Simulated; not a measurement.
# C2W4, PBEsol: a self-consistent calculation at fixed positions

Program: an electronic-structure code (development build), plane waves with its own PAW datasets. The cell is a known structure type with other elements put in, at an estimated volume. It was generated, and needn't be a real material.

## Input

Lengths are in Å, energies in eV and positions fractional. Keys for the starting density, mixing and convergence are left out.

```yaml
crystal:
  lattice:
    - [-2.77274914, 2.77274914, 2.36241411]
    - [2.77274914, -2.77274914, 2.36241411]
    - [2.77274914, 2.77274914, -2.36241411]
  atoms:
    - { symbol: C, position: [0.25, 0.25, 0.0] }
    - { symbol: C, position: [0.75, 0.75, 0.0] }
    - { symbol: W, position: [0.6692, 0.1692, 0.8384] }
    - { symbol: W, position: [0.1692, 0.3308, 0.5] }
    - { symbol: W, position: [0.3308, 0.8308, 0.1616] }
    - { symbol: W, position: [0.8308, 0.6692, 0.5] }
kpoints:
  mp_grid: { grid: [5, 5, 5], shift: [0.5, 0.5, 0.5] }
magnetization:
  spin_polarized: false
scf:
  occupations: { method: fermi_dirac }
  lower_state_search: "off"
hamiltonian:
  pseudopotentials: { kind: paw }
  xc: pbesol
basis:
  ecutwfc: 420
```

## Result

- Free energy: -41516.9655 eV per cell, -6919.4942 eV per atom (its zero depends on the PAW datasets)
- Energy extrapolated to zero smearing: -41516.8987 eV per cell
- Valence electrons: 64
- k-points at the start of the run: 18
- Spin: not polarised

Electrons near each atom are the smooth valence density's integral over a sphere (radii in Å: C 1.06, W 1.40). The spheres may overlap, only waves up to 11 Å⁻¹ are summed, and the values aren't ionic charges.

| Atom | Electrons |
|---|---|
| C 1 | 3.75 |
| C 2 | 3.75 |
| W 3 | 12.79 |
| W 4 | 12.79 |
| W 5 | 12.79 |
| W 6 | 12.79 |

Long-wave Fourier components of the smooth valence density, as its integral over the cell times exp(-iG·r), in electrons:

| h k l | d, Å | Re | Im |
|---|---|---|---|
| 0 0 1 | 3.921 | -3.32 | 0.00 |
| 1 -1 0 | 3.921 | -3.32 | 0.00 |
| 1 -1 1 | 2.773 | -9.91 | 0.00 |
| 1 -1 -1 | 2.773 | -9.91 | 0.00 |
| 1 1 -1 | 2.362 | 17.9 | 0.00 |
| 0 1 1 | 2.196 | 13.7 | 0.00 |
| 0 1 -2 | 2.196 | -13.7 | 0.00 |
| 1 0 1 | 2.196 | -13.7 | 0.00 |
| 1 0 -2 | 2.196 | 13.7 | 0.00 |
| 1 -2 0 | 2.196 | -13.7 | 0.00 |
| 2 -1 0 | 2.196 | 13.7 | 0.00 |
| 2 -1 -1 | 2.196 | -13.7 | 0.00 |
| 1 -2 1 | 2.196 | 13.7 | 0.00 |
| 1 1 0 | 2.024 | -6.22 | 0.00 |

This state isn't known to be the ground state.
